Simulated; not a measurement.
# KAuF6, PBE: a self-consistent calculation at fixed positions

Program: an electronic-structure code (development build), plane waves with its own PAW datasets. The cell is a slab in vacuum. It was generated, and needn't be a real material.

## Input

Lengths are in Å, energies in eV and positions fractional. Keys for the starting density, mixing and convergence are left out.

```yaml
crystal:
  lattice:
    - [5.008729, 0.0, 0.0]
    - [-0.728684, 5.024517, 0.0]
    - [0.0, 0.0, 22.08829155]
  atoms:
    - { symbol: K, position: [0.432009, 0.436378, 0.46507482] }
    - { symbol: Au, position: [0.838207, 0.867629, 0.56939487] }
    - { symbol: F, position: [0.904245, 0.292062, 0.40710604] }
    - { symbol: F, position: [0.299702, 0.976778, 0.42126586] }
    - { symbol: F, position: [0.113918, 0.131197, 0.56496149] }
    - { symbol: F, position: [0.556366, 0.917749, 0.50621025] }
    - { symbol: F, position: [0.994235, 0.63294, 0.5090447] }
    - { symbol: F, position: [0.54352, 0.544602, 0.59289396] }
kpoints:
  mp_grid: { grid: [4, 4, 1], shift: [0.5, 0.5, 0.0] }
magnetization:
  spin_polarized: false
scf:
  occupations: { method: fermi_dirac }
hamiltonian:
  pseudopotentials: { kind: paw }
  xc: pbe
basis:
  ecutwfc: 420
efield:
  axis: 3
  dipole_correction: true
```

## Result

- Free energy: -19527.1203 eV per cell, -2440.8900 eV per atom (its zero depends on the PAW datasets)
- Energy extrapolated to zero smearing: -19526.9476 eV per cell
- Valence electrons: 70
- k-points at the start of the run: 8
- Spin: not polarised

Electrons near each atom are the smooth valence density's integral over a sphere (radii in Å: K 1.40, Au 1.40, F 0.96). The spheres may overlap, only waves up to 11 Å⁻¹ are summed, and the values aren't ionic charges.

| Atom | Electrons |
|---|---|
| K 1 | 7.83 |
| Au 2 | 18.07 |
| F 3 | 6.38 |
| F 4 | 6.40 |
| F 5 | 6.73 |
| F 6 | 6.57 |
| F 7 | 6.57 |
| F 8 | 6.58 |

Long-wave Fourier components of the smooth valence density, as its integral over the cell times exp(-iG·r), in electrons:

| h k l | d, Å | Re | Im |
|---|---|---|---|
| 0 0 1 | 22.088 | -63.8 | 6.03 |
| 0 0 2 | 11.044 | 46.9 | -10.8 |
| 0 0 3 | 7.363 | -24.5 | 13.2 |
| 0 0 4 | 5.522 | 2.66 | -13.2 |
| 0 1 0 | 5.024 | 7.95 | 8.41 |
| 1 0 0 | 4.957 | 4.05 | 7.64 |
| 0 1 1 | 4.899 | -15.1 | -6.55 |
| 0 1 -1 | 4.899 | 0.50 | -10.1 |
| 1 0 1 | 4.837 | -9.75 | -5.32 |
| 1 0 -1 | 4.837 | 2.88 | -7.91 |
| 0 1 2 | 4.574 | 18.8 | 4.25 |
| 0 1 -2 | 4.574 | -7.92 | 12.0 |
| 1 0 2 | 4.522 | 12.9 | 0.59 |
| 1 0 -2 | 4.522 | -9.49 | 7.29 |

This state isn't known to be the ground state.
